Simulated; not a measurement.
# CNH4Cl, BLYP: a self-consistent calculation at fixed positions

Program: an electronic-structure code (development build), plane waves with its own PAW datasets. The system is an isolated atom, molecule or cluster in a periodic box.

## Input

Lengths are in Å, energies in eV and positions fractional. Keys for the starting density, mixing and convergence are left out.

```yaml
crystal:
  lattice:
    - [12.699917, 0.0, 0.0]
    - [0.0, 12.510897, 0.0]
    - [0.0, 0.0, 13.346967]
  atoms:
    - { symbol: C, position: [0.496149256, 0.478135182, 0.5291431] }
    - { symbol: "N", position: [0.488150786, 0.505225866, 0.407800231] }
    - { symbol: H, position: [0.58175494, 0.424564066, 0.529657929] }
    - { symbol: H, position: [0.418905647, 0.42675325, 0.54054719] }
    - { symbol: Cl, position: [0.499856496, 0.575435934, 0.602031137] }
    - { symbol: H, position: [0.556882308, 0.549836652, 0.397968863] }
    - { symbol: H, position: [0.41824506, 0.550384173, 0.424119425] }
kpoints:
  mp_grid: { grid: [1, 1, 1], shift: [0.0, 0.0, 0.0] }
magnetization:
  spin_polarized: false
scf:
  occupations: { method: fermi_dirac }
  lower_state_search: "off"
hamiltonian:
  pseudopotentials: { kind: paw }
  xc: blyp
basis:
  ecutwfc: 420
```

## Result

- Free energy: -1784.6689 eV per cell, -254.9527 eV per atom (its zero depends on the PAW datasets)
- Energy extrapolated to zero smearing: -1784.6689 eV per cell
- Valence electrons: 20
- k-points at the start of the run: 1
- Spin: not polarised

Electrons near each atom are the smooth valence density's integral over a sphere (radii in Å: C 1.06, N 1.02, H 0.66, Cl 1.28). The spheres may overlap, only waves up to 11 Å⁻¹ are summed, and the values aren't ionic charges.

| Atom | Electrons |
|---|---|
| C 1 | 4.42 |
| N 2 | 5.16 |
| H 3 | 0.70 |
| H 4 | 0.78 |
| Cl 5 | 6.66 |
| H 6 | 0.92 |
| H 7 | 0.87 |

Long-wave Fourier components of the smooth valence density, as its integral over the cell times exp(-iG·r), in electrons:

| h k l | d, Å | Re | Im |
|---|---|---|---|
| 0 0 1 | 13.347 | -16.8 | 1.41 |
| 1 0 0 | 12.700 | -19.0 | -0.61 |
| 0 1 0 | 12.511 | -18.2 | 2.37 |
| 1 0 1 | 9.200 | 15.7 | -0.80 |
| 1 0 -1 | 9.200 | 16.1 | 1.85 |
| 0 1 1 | 9.128 | 14.2 | -2.52 |
| 0 1 -1 | 9.128 | 16.5 | -0.76 |
| 1 1 0 | 8.913 | 17.4 | -1.73 |
| 1 -1 0 | 8.913 | 17.3 | 2.90 |
| 1 1 1 | 7.412 | -13.3 | 1.92 |
| 1 1 -1 | 7.412 | -16.0 | 0.30 |
| 1 -1 1 | 7.412 | -15.5 | -1.27 |
| 1 -1 -1 | 7.412 | -13.5 | -2.97 |
| 0 0 2 | 6.673 | 9.11 | -1.99 |

This state isn't known to be the ground state.
